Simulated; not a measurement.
# SrMnO2, PBE: a self-consistent calculation at fixed positions

Program: an electronic-structure code (development build), plane waves with its own PAW datasets. The cell is a known structure type with other elements put in, then strained and with its atoms displaced. It was generated, and needn't be a real material.

## Input

Lengths are in Å, energies in eV and positions fractional. Keys for the starting density, mixing and convergence are left out.

```yaml
crystal:
  lattice:
    - [3.806852, 0.010655, -0.029951]
    - [0.010655, 3.961473, -0.045129]
    - [-0.026077, -0.039292, 3.468464]
  atoms:
    - { symbol: Sr, position: [0.5206, 0.507886, 0.514744] }
    - { symbol: Mn, position: [0.977983, 0.000698, 0.96997] }
    - { symbol: O, position: [0.503339, 0.018162, 0.018084] }
    - { symbol: O, position: [0.993407, 0.488524, 0.98011] }
kpoints:
  mp_grid: { grid: [5, 5, 5], shift: [0.5, 0.5, 0.0] }
magnetization:
  spin_polarized: false
scf:
  occupations: { method: fermi_dirac }
  lower_state_search: "off"
hamiltonian:
  pseudopotentials: { kind: paw }
  xc: pbe
basis:
  ecutwfc: 420
```

## Result

- Free energy: -8580.0925 eV per cell, -2145.0231 eV per atom (its zero depends on the PAW datasets)
- Energy extrapolated to zero smearing: -8580.0014 eV per cell
- Valence electrons: 37
- k-points at the start of the run: 63
- Spin: not polarised

Electrons near each atom are the smooth valence density's integral over a sphere (radii in Å: Sr 1.40, Mn 1.40, O 0.95). The spheres may overlap, only waves up to 11 Å⁻¹ are summed, and the values aren't ionic charges.

| Atom | Electrons |
|---|---|
| Sr 1 | 8.20 |
| Mn 2 | 15.18 |
| O 3 | 5.71 |
| O 4 | 5.69 |

Long-wave Fourier components of the smooth valence density, as its integral over the cell times exp(-iG·r), in electrons:

| h k l | d, Å | Re | Im |
|---|---|---|---|
| 0 1 0 | 3.961 | 5.71 | -0.70 |
| 1 0 0 | 3.807 | 5.72 | 2.71 |
| 0 0 1 | 3.467 | 15.1 | 2.66 |
| 1 1 0 | 2.752 | 5.50 | 0.68 |
| 1 -1 0 | 2.737 | 5.47 | 0.82 |
| 0 1 -1 | 2.639 | 13.2 | -1.44 |
| 1 0 -1 | 2.583 | 13.1 | -1.31 |
| 0 1 1 | 2.580 | 12.8 | -0.53 |
| 1 0 1 | 2.544 | 12.3 | 3.34 |
| 1 1 -1 | 2.184 | -1.45 | -0.08 |
| 1 -1 1 | 2.153 | -1.75 | 2.85 |
| 1 -1 -1 | 2.144 | -1.22 | -0.55 |
| 1 1 1 | 2.128 | -1.40 | 3.27 |
| 0 2 0 | 1.980 | 15.6 | -0.52 |

This state isn't known to be the ground state.
